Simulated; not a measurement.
# Cs2La2Zn2Au6, r2SCAN: a self-consistent calculation at fixed positions

Program: an electronic-structure code (development build), plane waves with its own PAW datasets. The cell is a known structure type with other elements put in, then strained and with its atoms displaced. It was generated, and needn't be a real material.

## Input

Lengths are in Å, energies in eV and positions fractional. Keys for the starting density, mixing and convergence are left out.

```yaml
crystal:
  lattice:
    - [4.157227, 0.002089, -0.001586]
    - [2.074787, -7.615131, 0.004231]
    - [0.004226, 0.007307, -11.082881]
  atoms:
    - { symbol: Cs, position: [0.796573, 0.534611, 0.766372] }
    - { symbol: Cs, position: [0.328879, 0.476, 0.243315] }
    - { symbol: La, position: [0.019952, 0.982936, 0.021807] }
    - { symbol: La, position: [0.95895, 0.980926, 0.509701] }
    - { symbol: Zn, position: [0.519366, 0.084747, 0.736387] }
    - { symbol: Zn, position: [0.542594, 0.941143, 0.255463] }
    - { symbol: Au, position: [0.381371, 0.222151, 0.921143] }
    - { symbol: Au, position: [0.605894, 0.753661, 0.435055] }
    - { symbol: Au, position: [0.599692, 0.742627, 0.060009] }
    - { symbol: Au, position: [0.388354, 0.237208, 0.551003] }
    - { symbol: Au, position: [0.050161, 0.855055, 0.735581] }
    - { symbol: Au, position: [0.910509, 0.139716, 0.271901] }
kpoints:
  mp_grid: { grid: [5, 3, 2], shift: [0.5, 0.0, 0.5] }
magnetization:
  spin_polarized: false
scf:
  occupations: { method: gaussian, width: 0.0124 }
  lower_state_search: "off"
hamiltonian:
  pseudopotentials: { kind: paw }
  xc: r2scan
basis:
  ecutwfc: 500
```

## Result

- Free energy: -109535.4953 eV per cell, -9127.9579 eV per atom (its zero depends on the PAW datasets)
- Energy extrapolated to zero smearing: -109535.4949 eV per cell
- Valence electrons: 178
- k-points at the start of the run: 15
- Spin: not polarised

Electrons near each atom are the smooth valence density's integral over a sphere (radii in Å: Cs 1.40, La 1.40, Zn 1.40, Au 1.40). The spheres may overlap, only waves up to 11 Å⁻¹ are summed, and the values aren't ionic charges.

| Atom | Electrons |
|---|---|
| Cs 1 | 6.71 |
| Cs 2 | 6.70 |
| La 3 | 8.27 |
| La 4 | 8.43 |
| Zn 5 | 11.64 |
| Zn 6 | 11.44 |
| Au 7 | 17.95 |
| Au 8 | 17.97 |
| Au 9 | 17.97 |
| Au 10 | 17.95 |
| Au 11 | 17.99 |
| Au 12 | 17.98 |

Long-wave Fourier components of the smooth valence density, as its integral over the cell times exp(-iG·r), in electrons:

| h k l | d, Å | Re | Im |
|---|---|---|---|
| 0 0 1 | 11.083 | -5.52 | -0.26 |
| 0 1 0 | 7.616 | 49.9 | 1.55 |
| 0 1 -1 | 6.281 | -11.4 | 2.18 |
| 0 1 1 | 6.273 | 2.60 | 2.69 |
| 0 0 2 | 5.541 | -4.73 | 2.71 |
| 0 1 -2 | 4.484 | -18.2 | 3.98 |
| 0 1 2 | 4.478 | -4.21 | 2.21 |
| 1 0 0 | 4.012 | -27.0 | 6.40 |
| 1 1 0 | 4.010 | -19.7 | 6.65 |
| 0 2 0 | 3.808 | -30.3 | -7.80 |
| 1 0 1 | 3.773 | 17.5 | 1.68 |
| 1 1 1 | 3.771 | -27.7 | -11.6 |
| 1 0 -1 | 3.771 | -19.4 | -7.19 |
| 1 1 -1 | 3.770 | 25.4 | -0.13 |

This state isn't known to be the ground state.
